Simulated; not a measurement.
# Au12Hf4, PBE: a self-consistent calculation at fixed positions

Program: an electronic-structure code (development build), plane waves with its own PAW datasets. The cell is a known structure type with other elements put in, then strained and with its atoms displaced. It was generated, and needn't be a real material.

## Input

Lengths are in Å, energies in eV and positions fractional. Keys for the starting density, mixing and convergence are left out.

```yaml
crystal:
  lattice:
    - [3.001125, 5.186272, 0.041609]
    - [-3.00443, 5.18818, 0.029978]
    - [0.01911, 0.067902, 9.85605]
  atoms:
    - { symbol: Au, position: [0.522978, 0.462635, 0.0105] }
    - { symbol: Au, position: [0.535816, 0.967978, 0.500676] }
    - { symbol: Au, position: [0.027534, 0.479479, 0.005773] }
    - { symbol: Au, position: [0.512332, 0.489421, 0.522541] }
    - { symbol: Au, position: [0.487517, 0.999809, 0.996001] }
    - { symbol: Au, position: [0.026659, 0.505498, 0.484635] }
    - { symbol: Au, position: [0.838162, 0.848134, 0.255037] }
    - { symbol: Au, position: [0.157399, 0.677954, 0.75335] }
    - { symbol: Au, position: [0.316183, 0.844278, 0.236292] }
    - { symbol: Au, position: [0.169355, 0.167544, 0.750625] }
    - { symbol: Au, position: [0.837548, 0.361456, 0.259519] }
    - { symbol: Au, position: [0.674715, 0.157038, 0.750743] }
    - { symbol: Hf, position: [0.316003, 0.331289, 0.259173] }
    - { symbol: Hf, position: [0.619537, 0.659922, 0.749739] }
    - { symbol: Hf, position: [0.033462, 0.993207, 0.99746] }
    - { symbol: Hf, position: [0.938291, 0.003863, 0.520823] }
kpoints:
  mp_grid: { grid: [4, 4, 2], shift: [0.5, 0.5, 0.5] }
magnetization:
  spin_polarized: false
scf:
  occupations: { method: fermi_dirac }
  lower_state_search: "off"
hamiltonian:
  pseudopotentials: { kind: paw }
  xc: pbe
basis:
  ecutwfc: 420
```

## Result

- Free energy: -220680.7460 eV per cell, -13792.5466 eV per atom (its zero depends on the PAW datasets)
- Energy extrapolated to zero smearing: -220680.5628 eV per cell
- Valence electrons: 332
- k-points at the start of the run: 16
- Spin: not polarised

Electrons near each atom are the smooth valence density's integral over a sphere (radii in Å: Au 1.40, Hf 1.40). The spheres may overlap, only waves up to 11 Å⁻¹ are summed, and the values aren't ionic charges.

| Atom | Electrons |
|---|---|
| Au 1 | 17.87 |
| Au 2 | 17.96 |
| Au 3 | 17.86 |
| Au 4 | 17.95 |
| Au 5 | 17.90 |
| Au 6 | 17.94 |
| Au 7 | 17.87 |
| Au 8 | 17.93 |
| Au 9 | 17.86 |
| Au 10 | 17.87 |
| Au 11 | 17.85 |
| Au 12 | 17.97 |
| Hf 13 | 23.80 |
| Hf 14 | 23.81 |
| Hf 15 | 23.80 |
| Hf 16 | 23.96 |

Long-wave Fourier components of the smooth valence density, as its integral over the cell times exp(-iG·r), in electrons:

| h k l | d, Å | Re | Im |
|---|---|---|---|
| 0 0 1 | 9.855 | -0.61 | 3.26 |
| 0 1 0 | 5.199 | 7.57 | -2.06 |
| 1 0 0 | 5.196 | 4.89 | -1.46 |
| 1 1 0 | 5.187 | 8.62 | 4.39 |
| 0 0 2 | 4.928 | -1.31 | -5.38 |
| 1 1 1 | 4.616 | 13.3 | 0.06 |
| 1 0 1 | 4.616 | -10.3 | -26.6 |
| 0 1 1 | 4.605 | -8.55 | 1.21 |
| 0 1 -1 | 4.592 | 13.3 | -9.23 |
| 1 0 -1 | 4.577 | 11.2 | -8.98 |
| 1 1 -1 | 4.564 | -8.28 | -29.9 |
| 1 1 2 | 3.597 | 9.72 | -3.37 |
| 1 0 2 | 3.594 | 16.1 | 12.4 |
| 0 1 2 | 3.583 | 19.9 | -5.59 |

This state isn't known to be the ground state.
